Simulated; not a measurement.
# Hf4Si4Ag4, a composed functional: a self-consistent calculation at fixed positions

Program: an electronic-structure code (development build), plane waves with its own PAW datasets. The cell is a known structure type with other elements put in, at an estimated volume, with no exact symmetry. It was generated, and needn't be a real material.

## Input

Lengths are in Å, energies in eV and positions fractional. Keys for the starting density, mixing and convergence are left out.

```yaml
crystal:
  lattice:
    - [7.00147406, -0.17856261, 0.03391974]
    - [-0.10633116, 3.91515781, -0.04789213]
    - [0.03693456, -0.08757205, 7.67564985]
  atoms:
    - { symbol: Hf, position: [0.995129, 0.281378, 0.67667] }
    - { symbol: Hf, position: [0.508655, 0.718808, 0.198353] }
    - { symbol: Hf, position: [0.539736, 0.270294, 0.83076] }
    - { symbol: Hf, position: [0.957621, 0.661981, 0.332378] }
    - { symbol: Si, position: [0.291128, 0.176135, 0.389575] }
    - { symbol: Si, position: [0.248251, 0.683494, 0.900906] }
    - { symbol: Si, position: [0.754496, 0.200647, 0.127218] }
    - { symbol: Si, position: [0.761335, 0.715416, 0.596967] }
    - { symbol: Ag, position: [0.155885, 0.208948, 0.060405] }
    - { symbol: Ag, position: [0.352566, 0.766206, 0.565861] }
    - { symbol: Ag, position: [0.649869, 0.219018, 0.429693] }
    - { symbol: Ag, position: [0.812158, 0.724255, 0.927654] }
kpoints:
  mp_grid: { grid: [3, 5, 3], shift: [0.0, 0.5, 0.0] }
magnetization:
  spin_polarized: false
scf:
  occupations: { method: fermi_dirac }
  lower_state_search: "off"
hamiltonian:
  pseudopotentials: { kind: paw }
  xc:
    exchange: { pbe: { weight: 1.0, kappa: 0.749, mu: 0.1142 } }
    correlation: pbe
basis:
  ecutwfc: 420
```

## Result

- Free energy: -94771.7599 eV per cell, -7897.6467 eV per atom (its zero depends on the PAW datasets)
- Energy extrapolated to zero smearing: -94771.6558 eV per cell
- Valence electrons: 196
- k-points at the start of the run: 23
- Spin: not polarised

Electrons near each atom are the smooth valence density's integral over a sphere (radii in Å: Hf 1.40, Si 1.40, Ag 1.40). The spheres may overlap, only waves up to 11 Å⁻¹ are summed, and the values aren't ionic charges.

| Atom | Electrons |
|---|---|
| Hf 1 | 23.96 |
| Hf 2 | 24.05 |
| Hf 3 | 23.93 |
| Hf 4 | 24.01 |
| Si 5 | 3.67 |
| Si 6 | 3.54 |
| Si 7 | 3.78 |
| Si 8 | 3.86 |
| Ag 9 | 18.31 |
| Ag 10 | 18.39 |
| Ag 11 | 18.59 |
| Ag 12 | 18.42 |

Long-wave Fourier components of the smooth valence density, as its integral over the cell times exp(-iG·r), in electrons:

| h k l | d, Å | Re | Im |
|---|---|---|---|
| 0 0 1 | 7.674 | -3.36 | -1.06 |
| 1 0 0 | 6.994 | -4.91 | 16.1 |
| 1 0 1 | 5.192 | -5.68 | 3.88 |
| 1 0 -1 | 5.147 | -6.41 | -3.19 |
| 0 1 0 | 3.910 | -15.1 | -2.22 |
| 0 0 2 | 3.837 | -8.31 | 8.11 |
| 0 1 -1 | 3.517 | -37.6 | -6.01 |
| 2 0 0 | 3.497 | 41.6 | -2.16 |
| 1 -1 0 | 3.492 | -7.09 | -1.94 |
| 0 1 1 | 3.452 | 40.0 | -1.07 |
| 1 0 2 | 3.376 | -33.7 | -12.5 |
| 1 0 -2 | 3.352 | 37.6 | -2.00 |
| 1 1 0 | 3.339 | -10.4 | -12.7 |
| 1 -1 1 | 3.209 | 44.6 | -8.31 |

This state isn't known to be the ground state.
